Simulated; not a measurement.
# C2AlH7, PBE: a self-consistent calculation at fixed positions

Program: an electronic-structure code (development build), plane waves with its own PAW datasets. The system is an isolated atom, molecule or cluster in a periodic box.

## Input

Lengths are in Å, energies in eV and positions fractional. Keys for the starting density, mixing and convergence are left out.

```yaml
crystal:
  lattice:
    - [11.839159, 0.0, 0.0]
    - [0.0, 10.883148, 0.0]
    - [0.0, 0.0, 11.356605]
  atoms:
    - { symbol: C, position: [0.611210065, 0.568087971, 0.422616507], spin: 0.3333 }
    - { symbol: Al, position: [0.493364274, 0.441735697, 0.450519562], spin: 0.3333 }
    - { symbol: C, position: [0.404501816, 0.448995055, 0.598802719], spin: 0.3333 }
    - { symbol: H, position: [0.68037492, 0.552371014, 0.487161452] }
    - { symbol: H, position: [0.577674163, 0.656995561, 0.433528491] }
    - { symbol: H, position: [0.645055375, 0.555768, 0.337834767] }
    - { symbol: H, position: [0.474869902, 0.343004439, 0.359756455] }
    - { symbol: H, position: [0.31962508, 0.417234117, 0.581634211] }
    - { symbol: H, position: [0.44151139, 0.393928149, 0.662165233] }
    - { symbol: H, position: [0.399250829, 0.542122464, 0.629720118] }
kpoints:
  mp_grid: { grid: [1, 1, 1], shift: [0.0, 0.0, 0.0] }
magnetization:
  spin_polarized: true
scf:
  occupations: { method: cold, width: 0.031 }
hamiltonian:
  pseudopotentials: { kind: paw }
  xc: pbe
basis:
  ecutwfc: 420
total_charge: 1
```

## Result

- Free energy: -1143.5342 eV per cell, -114.3534 eV per atom (its zero depends on the PAW datasets)
- Energy extrapolated to zero smearing: -1143.5344 eV per cell
- Valence electrons: 17
- k-points at the start of the run: 1
- Spin: collinear
- Total spin moment of the cell: about 1.0 μB

Electrons near each atom are the smooth valence density's integral over a sphere (radii in Å: C 1.06, Al 1.40, H 0.66). The spheres may overlap, only waves up to 11 Å⁻¹ are summed, and the values aren't ionic charges. The spin moments are the program's own, from other spheres that don't overlap.

| Atom | Electrons | Spin moment, μB |
|---|---|---|
| C 1 | 4.43 | 0.08 |
| Al 2 | 2.38 | 0.01 |
| C 3 | 4.47 | 0.07 |
| H 4 | 0.82 | 0.00 |
| H 5 | 0.90 | 0.00 |
| H 6 | 0.90 | 0.01 |
| H 7 | 0.70 | 0.01 |
| H 8 | 0.86 | 0.01 |
| H 9 | 0.92 | 0.00 |
| H 10 | 0.87 | 0.00 |

Long-wave Fourier components of the smooth valence density, as its integral over the cell times exp(-iG·r), in electrons:

| h k l | d, Å | Re | Im |
|---|---|---|---|
| 1 0 0 | 11.839 | -13.1 | 0.30 |
| 0 0 1 | 11.357 | -13.3 | -0.38 |
| 0 1 0 | 10.883 | -14.3 | -0.70 |
| 1 0 1 | 8.196 | 14.3 | -0.18 |
| 1 0 -1 | 8.196 | 6.16 | -0.86 |
| 1 1 0 | 8.012 | 7.76 | 0.70 |
| 1 -1 0 | 8.012 | 14.0 | -1.11 |
| 0 1 1 | 7.858 | 12.8 | 0.09 |
| 0 1 -1 | 7.858 | 9.71 | 0.31 |
| 1 1 1 | 6.547 | -10.6 | 0.39 |
| 1 1 -1 | 6.547 | -1.42 | -0.40 |
| 1 -1 1 | 6.547 | -13.6 | 0.62 |
| 1 -1 -1 | 6.547 | -8.42 | 0.94 |
| 2 0 0 | 5.920 | 4.64 | 0.13 |

This state isn't known to be the ground state.
